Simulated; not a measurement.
# Ni2Na2F5Cl, r2SCAN: a self-consistent calculation at fixed positions

Program: an electronic-structure code (development build), plane waves with its own PAW datasets. The cell is a crystal's, with a point defect. It was generated, and needn't be a real material.

## Input

Lengths are in Å, energies in eV and positions fractional. Keys for the starting density, mixing and convergence are left out.

```yaml
crystal:
  lattice:
    - [3.058892, -0.017686, 0.017725]
    - [1.558792, -5.464718, 0.005244]
    - [-0.043261, -0.005323, -7.730052]
  atoms:
    - { symbol: Ni, position: [0.014656, 0.993119, 0.997075] }
    - { symbol: Ni, position: [0.007572, 0.998265, 0.497462] }
    - { symbol: Na, position: [0.259846, 0.48179, 0.747613] }
    - { symbol: Na, position: [0.753893, 0.502632, 0.251999] }
    - { symbol: F, position: [0.916502, 0.15446, 0.749762] }
    - { symbol: F, position: [0.077241, 0.848476, 0.241577] }
    - { symbol: F, position: [0.625031, 0.749281, 0.942961] }
    - { symbol: Cl, position: [0.364925, 0.256299, 0.441738] }
    - { symbol: F, position: [0.374358, 0.254388, 0.0593] }
    - { symbol: F, position: [0.645572, 0.730196, 0.560279] }
kpoints:
  mp_grid: { grid: [6, 4, 3], shift: [0.0, 0.5, 0.5] }
magnetization:
  spin_polarized: false
scf:
  occupations: { method: cold, width: 0.055 }
  lower_state_search: "off"
hamiltonian:
  pseudopotentials: { kind: paw }
  xc: r2scan
total_charge: -1
basis:
  ecutwfc: 500
```

## Result

- Free energy: -19797.8442 eV per cell, -1979.7844 eV per atom (its zero depends on the PAW datasets)
- Energy extrapolated to zero smearing: -19797.8432 eV per cell
- Valence electrons: 97
- k-points at the start of the run: 36
- Spin: not polarised

Electrons near each atom are the smooth valence density's integral over a sphere (radii in Å: Ni 1.38, Na 1.40, F 0.96, Cl 1.28). The spheres may overlap, only waves up to 11 Å⁻¹ are summed, and the values aren't ionic charges.

| Atom | Electrons |
|---|---|
| Ni 1 | 17.44 |
| Ni 2 | 17.87 |
| Na 3 | 8.32 |
| Na 4 | 8.41 |
| F 5 | 6.75 |
| F 6 | 6.74 |
| F 7 | 6.74 |
| Cl 8 | 6.60 |
| F 9 | 6.73 |
| F 10 | 6.73 |

Long-wave Fourier components of the smooth valence density, as its integral over the cell times exp(-iG·r), in electrons:

| h k l | d, Å | Re | Im |
|---|---|---|---|
| 0 0 1 | 7.730 | 0.57 | 0.20 |
| 0 1 0 | 5.456 | 23.0 | 0.82 |
| 0 1 1 | 4.460 | 3.78 | -0.36 |
| 0 1 -1 | 4.454 | -1.60 | -0.02 |
| 0 0 2 | 3.865 | 20.1 | -0.89 |
| 0 1 2 | 3.156 | 33.2 | 3.98 |
| 0 1 -2 | 3.151 | 34.6 | 1.71 |
| 1 1 0 | 2.954 | 22.1 | -2.45 |
| 1 0 0 | 2.937 | 22.8 | 0.06 |
| 1 1 -1 | 2.769 | 2.30 | 2.00 |
| 1 0 -1 | 2.756 | -4.56 | -1.36 |
| 1 1 1 | 2.749 | -4.42 | 0.90 |
| 1 0 1 | 2.735 | 0.84 | -3.45 |
| 0 2 0 | 2.728 | 16.3 | 1.85 |

This state isn't known to be the ground state.
